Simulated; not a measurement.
# Se8Re4, a composed functional: a self-consistent calculation at fixed positions

Program: an electronic-structure code (development build), plane waves with its own PAW datasets. The cell matches entry 1539953 of the Crystallography Open Database, at 1.031 times its volume per atom.

## Input

Lengths are in Å, energies in eV and positions fractional. Keys for the starting density, mixing and convergence are left out.

```yaml
crystal:
  lattice:
    - [6.785035, 0.0, 0.0]
    - [-3.227499, 5.836979, 0.0]
    - [-0.215876, -2.116535, 6.455623]
  atoms:
    - { symbol: Se, position: [0.36, 0.4875, 0.2228] }
    - { symbol: Se, position: [0.64, 0.5125, 0.7772] }
    - { symbol: Re, position: [0.302, 0.3038, 0.4937] }
    - { symbol: Re, position: [0.698, 0.6962, 0.5063] }
    - { symbol: Se, position: [0.362, 0.983, 0.222] }
    - { symbol: Se, position: [0.638, 0.017, 0.778] }
    - { symbol: Se, position: [0.1221, 0.9893, 0.7089] }
    - { symbol: Se, position: [0.8779, 0.0107, 0.2911] }
    - { symbol: Se, position: [0.1221, 0.4893, 0.7089] }
    - { symbol: Se, position: [0.8779, 0.5107, 0.2911] }
    - { symbol: Re, position: [0.3027, 0.7474, 0.4943] }
    - { symbol: Re, position: [0.6973, 0.2526, 0.5057] }
kpoints:
  mp_grid: { grid: [3, 3, 3], shift: [0.0, 0.5, 0.5] }
magnetization:
  spin_polarized: false
scf:
  occupations: { method: gaussian, width: 0.0205 }
  lower_state_search: "off"
hamiltonian:
  pseudopotentials: { kind: paw }
  xc: { exchange: pbe, correlation: lyp }
basis:
  ecutwfc: 420
```

## Result

- Free energy: -87173.4733 eV per cell, -7264.4561 eV per atom (its zero depends on the PAW datasets)
- Energy extrapolated to zero smearing: -87173.4733 eV per cell
- Valence electrons: 188
- k-points at the start of the run: 14
- Spin: not polarised

Electrons near each atom are the smooth valence density's integral over a sphere (radii in Å: Se 1.40, Re 1.40). The spheres may overlap, only waves up to 11 Å⁻¹ are summed, and the values aren't ionic charges.

| Atom | Electrons |
|---|---|
| Se 1 | 15.38 |
| Se 2 | 15.38 |
| Re 3 | 13.89 |
| Re 4 | 13.89 |
| Se 5 | 15.10 |
| Se 6 | 15.10 |
| Se 7 | 15.07 |
| Se 8 | 15.07 |
| Se 9 | 15.30 |
| Se 10 | 15.30 |
| Re 11 | 13.83 |
| Re 12 | 13.83 |

Long-wave Fourier components of the smooth valence density, as its integral over the cell times exp(-iG·r), in electrons:

| h k l | d, Å | Re | Im |
|---|---|---|---|
| 0 0 1 | 6.456 | -56.6 | 0.00 |
| 1 0 0 | 5.836 | -11.8 | 0.00 |
| 1 -1 0 | 5.736 | 0.74 | 0.00 |
| 0 1 0 | 5.546 | -8.60 | 0.00 |
| 0 1 -1 | 5.057 | 7.73 | 0.00 |
| 1 0 -1 | 4.792 | 5.16 | 0.00 |
| 1 -1 1 | 4.623 | -0.52 | 0.00 |
| 1 -1 -1 | 4.017 | -2.51 | 0.00 |
| 1 0 1 | 3.979 | -6.86 | 0.00 |
| 0 1 1 | 3.679 | 7.68 | 0.00 |
| 2 -1 0 | 3.390 | 7.10 | 0.00 |
| 1 1 -1 | 3.331 | -3.14 | 0.00 |
| 1 1 0 | 3.273 | 3.38 | 0.00 |
| 0 1 -2 | 3.267 | -6.44 | 0.00 |

This state isn't known to be the ground state.
